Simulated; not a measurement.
# BaP2Zn2, PBE: a self-consistent calculation at fixed positions

Program: an electronic-structure code (development build), plane waves with its own PAW datasets. The cell is strained, with displaced atoms. It was generated, and needn't be a real material.

## Input

Lengths are in Å, energies in eV and positions fractional. Keys for the starting density, mixing and convergence are left out.

```yaml
crystal:
  lattice:
    - [-0.023046, 4.062021, 0.019674]
    - [4.090961, -0.023046, -0.005919]
    - [2.043699, 1.98711, -6.89499]
  atoms:
    - { symbol: Ba, position: [0.997155, 0.001988, 0.980356] }
    - { symbol: P, position: [0.355069, 0.338665, 0.288702] }
    - { symbol: P, position: [0.62717, 0.641017, 0.733889] }
    - { symbol: Zn, position: [0.744882, 0.241523, 0.494877] }
    - { symbol: Zn, position: [0.246366, 0.747519, 0.519085] }
kpoints:
  mp_grid: { grid: [5, 5, 3], shift: [0.0, 0.5, 0.0] }
magnetization:
  spin_polarized: false
scf:
  occupations: { method: gaussian, width: 0.08 }
  lower_state_search: "off"
hamiltonian:
  pseudopotentials: { kind: paw }
  xc: pbe
basis:
  ecutwfc: 420
```

## Result

- Free energy: -14102.1952 eV per cell, -2820.4390 eV per atom (its zero depends on the PAW datasets)
- Energy extrapolated to zero smearing: -14102.1952 eV per cell
- Valence electrons: 44
- k-points at the start of the run: 38
- Spin: not polarised

Electrons near each atom are the smooth valence density's integral over a sphere (radii in Å: Ba 1.40, P 1.39, Zn 1.40). The spheres may overlap, only waves up to 11 Å⁻¹ are summed, and the values aren't ionic charges.

| Atom | Electrons |
|---|---|
| Ba 1 | 7.34 |
| P 2 | 4.46 |
| P 3 | 4.50 |
| Zn 4 | 11.23 |
| Zn 5 | 11.23 |

Long-wave Fourier components of the smooth valence density, as its integral over the cell times exp(-iG·r), in electrons:

| h k l | d, Å | Re | Im |
|---|---|---|---|
| 0 0 1 | 6.902 | -15.7 | 2.03 |
| 0 1 1 | 3.925 | -0.84 | 0.61 |
| 0 1 0 | 3.919 | 2.06 | -0.26 |
| 1 0 0 | 3.907 | 1.14 | -0.12 |
| 1 0 1 | 3.886 | 2.85 | 0.74 |
| 0 0 2 | 3.451 | 17.4 | 0.17 |
| 0 1 2 | 3.061 | 9.41 | 0.41 |
| 1 0 -1 | 3.059 | 5.49 | -0.03 |
| 0 1 -1 | 3.053 | 7.79 | 0.07 |
| 1 0 2 | 3.031 | 3.90 | 0.77 |
| 1 -1 0 | 2.899 | -9.98 | 0.18 |
| 1 1 1 | 2.866 | -9.99 | 0.26 |
| 1 -1 -1 | 2.681 | 18.3 | 0.32 |
| 1 -1 1 | 2.664 | 17.6 | -0.33 |

This state isn't known to be the ground state.
